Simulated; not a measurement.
# F6ZrV, PBE: a self-consistent calculation at fixed positions

Program: an electronic-structure code (development build), plane waves with its own PAW datasets. The cell matches entry 1532182 of the Crystallography Open Database, at 1.008 times its volume per atom.

## Input

Lengths are in Å, energies in eV and positions fractional. Keys for the starting density, mixing and convergence are left out.

```yaml
crystal:
  lattice:
    - [0.0, 4.070574, 4.070574]
    - [4.070574, 0.0, 4.070574]
    - [4.070574, 4.070574, 0.0]
  atoms:
    - { symbol: F, position: [0.24575, 0.75425, 0.24575] }
    - { symbol: F, position: [0.24575, 0.75425, 0.75425] }
    - { symbol: F, position: [0.75425, 0.24575, 0.75425] }
    - { symbol: F, position: [0.75425, 0.24575, 0.24575] }
    - { symbol: F, position: [0.24575, 0.24575, 0.75425] }
    - { symbol: F, position: [0.75425, 0.75425, 0.24575] }
    - { symbol: Zr, position: [0.0, 0.0, 0.0] }
    - { symbol: V, position: [0.5, 0.5, 0.5] }
kpoints:
  mp_grid: { grid: [4, 4, 4], shift: [0.0, 0.0, 0.0] }
magnetization:
  spin_polarized: false
scf:
  occupations: { method: fermi_dirac }
  lower_state_search: "off"
hamiltonian:
  pseudopotentials: { kind: paw }
  xc: pbe
basis:
  ecutwfc: 420
```

## Result

- Free energy: -11954.5754 eV per cell, -1494.3219 eV per atom (its zero depends on the PAW datasets)
- Energy extrapolated to zero smearing: -11954.4058 eV per cell
- Valence electrons: 67
- k-points at the start of the run: 8
- Spin: not polarised

Electrons near each atom are the smooth valence density's integral over a sphere (radii in Å: F 0.96, Zr 1.40, V 1.40). The spheres may overlap, only waves up to 11 Å⁻¹ are summed, and the values aren't ionic charges.

| Atom | Electrons |
|---|---|
| F 1 | 6.75 |
| F 2 | 6.75 |
| F 3 | 6.75 |
| F 4 | 6.75 |
| F 5 | 6.75 |
| F 6 | 6.75 |
| Zr 7 | 10.62 |
| V 8 | 12.18 |

Long-wave Fourier components of the smooth valence density, as its integral over the cell times exp(-iG·r), in electrons:

| h k l | d, Å | Re | Im |
|---|---|---|---|
| 0 0 1 | 4.700 | -0.99 | 0.00 |
| 0 1 0 | 4.700 | -0.99 | 0.00 |
| 1 0 0 | 4.700 | -0.99 | 0.00 |
| 1 1 1 | 4.700 | -0.99 | 0.00 |
| 0 1 1 | 4.071 | 29.8 | 0.00 |
| 1 0 1 | 4.071 | 29.8 | 0.00 |
| 1 1 0 | 4.071 | 29.8 | 0.00 |
| 0 1 -1 | 2.878 | 2.94 | 0.00 |
| 1 0 -1 | 2.878 | 2.94 | 0.00 |
| 1 1 2 | 2.878 | 2.94 | 0.00 |
| 1 2 1 | 2.878 | 2.94 | 0.00 |
| 1 -1 0 | 2.878 | 2.94 | 0.00 |
| 2 1 1 | 2.878 | 2.94 | 0.00 |
| 0 1 2 | 2.455 | -2.83 | 0.00 |

This state isn't known to be the ground state.
